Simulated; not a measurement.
# Ge2Zn2Na4, PBE with spin-orbit coupling: a self-consistent calculation at fixed positions

Program: an electronic-structure code (development build), plane waves with its own PAW datasets. The cell is strained, with displaced atoms. It was generated, and needn't be a real material.

## Input

Lengths are in Å, energies in eV and positions fractional. Keys for the starting density, mixing and convergence are left out.

```yaml
crystal:
  lattice:
    - [4.675717, 3.802759, -0.151369]
    - [4.600209, -3.709214, 0.00856]
    - [0.08545, 0.118553, -5.468929]
  atoms:
    - { symbol: Ge, position: [0.757749, 0.241553, 0.767061] }
    - { symbol: Ge, position: [0.240537, 0.773878, 0.247825] }
    - { symbol: Zn, position: [0.499008, 0.50321, 0.002405] }
    - { symbol: Zn, position: [0.517399, 0.486417, 0.505] }
    - { symbol: Na, position: [0.313637, 0.022964, 0.736157] }
    - { symbol: Na, position: [0.677741, 0.961767, 0.245309] }
    - { symbol: Na, position: [0.022362, 0.318556, 0.251996] }
    - { symbol: Na, position: [0.985885, 0.670199, 0.748141] }
kpoints:
  mp_grid: { grid: [3, 3, 4], shift: [0.0, 0.0, 0.0] }
magnetization:
  noncollinear: true
  spin_orbit: true
scf:
  occupations: { method: methfessel_paxton, width: 0.0704 }
hamiltonian:
  pseudopotentials: { kind: paw_fr }
  xc: pbe
basis:
  ecutwfc: 420
```

## Result

- Free energy: -21175.1240 eV per cell, -2646.8905 eV per atom (its zero depends on the PAW datasets)
- Energy extrapolated to zero smearing: -21175.1235 eV per cell
- Valence electrons: 88
- k-points at the start of the run: 19
- Spin: spinor wavefunctions, with every site's spin moment under 0.01 μB

Electrons near each atom are the smooth valence density's integral over a sphere (radii in Å: Ge 1.40, Zn 1.40, Na 1.40). The spheres may overlap, only waves up to 11 Å⁻¹ are summed, and the values aren't ionic charges.

| Atom | Electrons |
|---|---|
| Ge 1 | 12.99 |
| Ge 2 | 12.90 |
| Zn 3 | 11.39 |
| Zn 4 | 11.23 |
| Na 5 | 8.25 |
| Na 6 | 8.24 |
| Na 7 | 8.26 |
| Na 8 | 8.23 |

Long-wave Fourier components of the smooth valence density, as its integral over the cell times exp(-iG·r), in electrons:

| h k l | d, Å | Re | Im |
|---|---|---|---|
| 1 0 0 | 5.889 | -10.8 | 0.51 |
| 0 1 0 | 5.780 | -10.3 | -0.31 |
| 0 0 1 | 5.463 | 0.84 | 0.07 |
| 1 1 0 | 4.636 | 26.7 | -2.15 |
| 1 0 1 | 4.115 | -11.0 | 0.87 |
| 0 1 -1 | 3.998 | -12.3 | 1.72 |
| 0 1 1 | 3.943 | 11.6 | -1.47 |
| 1 0 -1 | 3.904 | 10.6 | 0.58 |
| 1 -1 0 | 3.753 | -11.4 | -2.36 |
| 1 1 1 | 3.589 | 0.19 | 1.70 |
| 1 1 -1 | 3.483 | 2.89 | -0.14 |
| 1 -1 1 | 3.157 | 22.0 | 1.72 |
| 1 -1 -1 | 3.034 | -23.4 | 3.71 |
| 2 0 0 | 2.945 | 1.67 | -3.04 |

This state isn't known to be the ground state.
